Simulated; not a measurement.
# SbBr6Na, Hartree-Fock: a self-consistent calculation at fixed positions

Program: an electronic-structure code (development build), plane waves with its own PAW datasets. The cell is a known structure type with other elements put in, then strained and with its atoms displaced. It was generated, and needn't be a real material.

## Input

Lengths are in Å, energies in eV and positions fractional. Keys for the starting density, mixing and convergence are left out.

```yaml
crystal:
  lattice:
    - [0.010106, 5.290589, 5.265761]
    - [5.259619, 0.176654, 5.099213]
    - [5.306749, 5.171172, 0.129523]
  atoms:
    - { symbol: Sb, position: [0.012599, 0.992092, 0.001587] }
    - { symbol: Br, position: [0.780938, 0.210767, 0.214568] }
    - { symbol: Br, position: [0.225333, 0.790621, 0.21672] }
    - { symbol: Br, position: [0.211301, 0.785454, 0.783374] }
    - { symbol: Br, position: [0.777557, 0.221995, 0.786965] }
    - { symbol: Br, position: [0.227331, 0.214905, 0.769639] }
    - { symbol: Br, position: [0.786861, 0.779319, 0.216492] }
    - { symbol: Na, position: [0.499419, 0.496091, 0.500734] }
kpoints:
  mp_grid: { grid: [2, 2, 2], shift: [0, 0, 0] }
magnetization:
  spin_polarized: false
scf:
  occupations: { method: gaussian, width: 0.0888 }
hamiltonian:
  pseudopotentials: { kind: paw }
  xc: hf
basis:
  ecutwfc: 420
```

## Result

The hybrid ran on the mesh above. Its free energy and density were then corrected to a 3×3×3 mesh, by adding the change that a PBE run showed between the two meshes.

- Free energy: -24363.5690 eV per cell, -3045.4461 eV per atom (its zero depends on the PAW datasets)
- Valence electrons: 66
- k-points at the start of the run: 8
- Spin: not polarised

Electrons near each atom are the smooth valence density's integral over a sphere (radii in Å: Sb 1.40, Br 1.40, Na 1.40). The spheres may overlap, only waves up to 11 Å⁻¹ are summed, and the values aren't ionic charges.

| Atom | Electrons |
|---|---|
| Sb 1 | 14.15 |
| Br 2 | 6.39 |
| Br 3 | 6.45 |
| Br 4 | 6.41 |
| Br 5 | 6.38 |
| Br 6 | 6.43 |
| Br 7 | 6.42 |
| Na 8 | 8.17 |

Long-wave Fourier components of the smooth valence density, as its integral over the cell times exp(-iG·r), in electrons:

| h k l | d, Å | Re | Im |
|---|---|---|---|
| 1 1 1 | 6.102 | 11.7 | -0.59 |
| 1 0 0 | 6.087 | 11.0 | -0.98 |
| 0 0 1 | 5.895 | 11.2 | 0.01 |
| 0 1 0 | 5.825 | 11.7 | 0.33 |
| 0 1 1 | 5.278 | 31.1 | 0.57 |
| 1 0 1 | 5.136 | 30.4 | -0.57 |
| 1 1 0 | 5.111 | 30.4 | 0.00 |
| 2 1 1 | 3.732 | 10.1 | 0.24 |
| 1 1 2 | 3.702 | 10.5 | 0.28 |
| 1 0 -1 | 3.686 | 10.3 | -0.09 |
| 1 -1 0 | 3.660 | 10.4 | -2.21 |
| 1 2 1 | 3.658 | 10.6 | -0.92 |
| 0 1 -1 | 3.523 | 10.4 | 1.20 |
| 1 2 2 | 3.186 | 0.99 | -0.56 |

This state isn't known to be the ground state.
